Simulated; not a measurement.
# Ba2Ga4, r2SCAN: a self-consistent calculation at fixed positions

Program: an electronic-structure code (development build), plane waves with its own PAW datasets. The cell is a known structure type with other elements put in, then strained and with its atoms displaced. It was generated, and needn't be a real material.

## Input

Lengths are in Å, energies in eV and positions fractional. Keys for the starting density, mixing and convergence are left out.

```yaml
crystal:
  lattice:
    - [4.791939, -0.000829, -0.001127]
    - [-0.000698, 4.037322, 0.001557]
    - [-1.750724, 0.003606, 8.552424]
  atoms:
    - { symbol: Ba, position: [0.422223, 0.25769, 0.278038] }
    - { symbol: Ba, position: [0.571344, 0.74307, 0.71091] }
    - { symbol: Ga, position: [0.829101, 0.264478, 0.0192] }
    - { symbol: Ga, position: [0.171608, 0.738269, 0.976818] }
    - { symbol: Ga, position: [0.040335, 0.275841, 0.604954] }
    - { symbol: Ga, position: [0.959016, 0.753984, 0.39905] }
kpoints:
  mp_grid: { grid: [4, 5, 2], shift: [0.0, 0.0, 0.5] }
magnetization:
  spin_polarized: false
scf:
  occupations: { method: fermi_dirac }
  lower_state_search: "off"
hamiltonian:
  pseudopotentials: { kind: paw }
  xc: r2scan
basis:
  ecutwfc: 500
```

## Result

- Free energy: -27090.3217 eV per cell, -4515.0536 eV per atom (its zero depends on the PAW datasets)
- Energy extrapolated to zero smearing: -27090.2460 eV per cell
- Valence electrons: 72
- k-points at the start of the run: 20
- Spin: not polarised

Electrons near each atom are the smooth valence density's integral over a sphere (radii in Å: Ba 1.40, Ga 1.40). The spheres may overlap, only waves up to 11 Å⁻¹ are summed, and the values aren't ionic charges.

| Atom | Electrons |
|---|---|
| Ba 1 | 7.44 |
| Ba 2 | 7.44 |
| Ga 3 | 11.84 |
| Ga 4 | 11.85 |
| Ga 5 | 11.96 |
| Ga 6 | 11.95 |

Long-wave Fourier components of the smooth valence density, as the integral over the cell of the density times exp(-iG·r), in electrons:

| h k l | d, Å | Re | Im |
|---|---|---|---|
| 0 0 1 | 8.552 | 1.16 | 0.43 |
| 1 0 0 | 4.694 | 20.9 | -0.20 |
| 1 0 -1 | 4.515 | -5.14 | -0.52 |
| 0 0 2 | 4.276 | 16.3 | -0.35 |
| 0 1 0 | 4.037 | -3.64 | 0.17 |
| 1 0 1 | 3.805 | -3.17 | 0.12 |
| 0 1 1 | 3.652 | -0.17 | -1.72 |
| 0 1 -1 | 3.650 | -0.73 | 0.53 |
| 1 0 -2 | 3.534 | 19.9 | -0.11 |
| 1 -1 0 | 3.061 | -9.84 | 0.30 |
| 1 1 0 | 3.061 | 6.51 | 0.32 |
| 1 -1 -1 | 3.010 | -4.21 | 0.93 |
| 1 1 -1 | 3.009 | 5.00 | 0.17 |
| 0 1 2 | 2.937 | -20.5 | 2.18 |

This state isn't known to be the ground state.
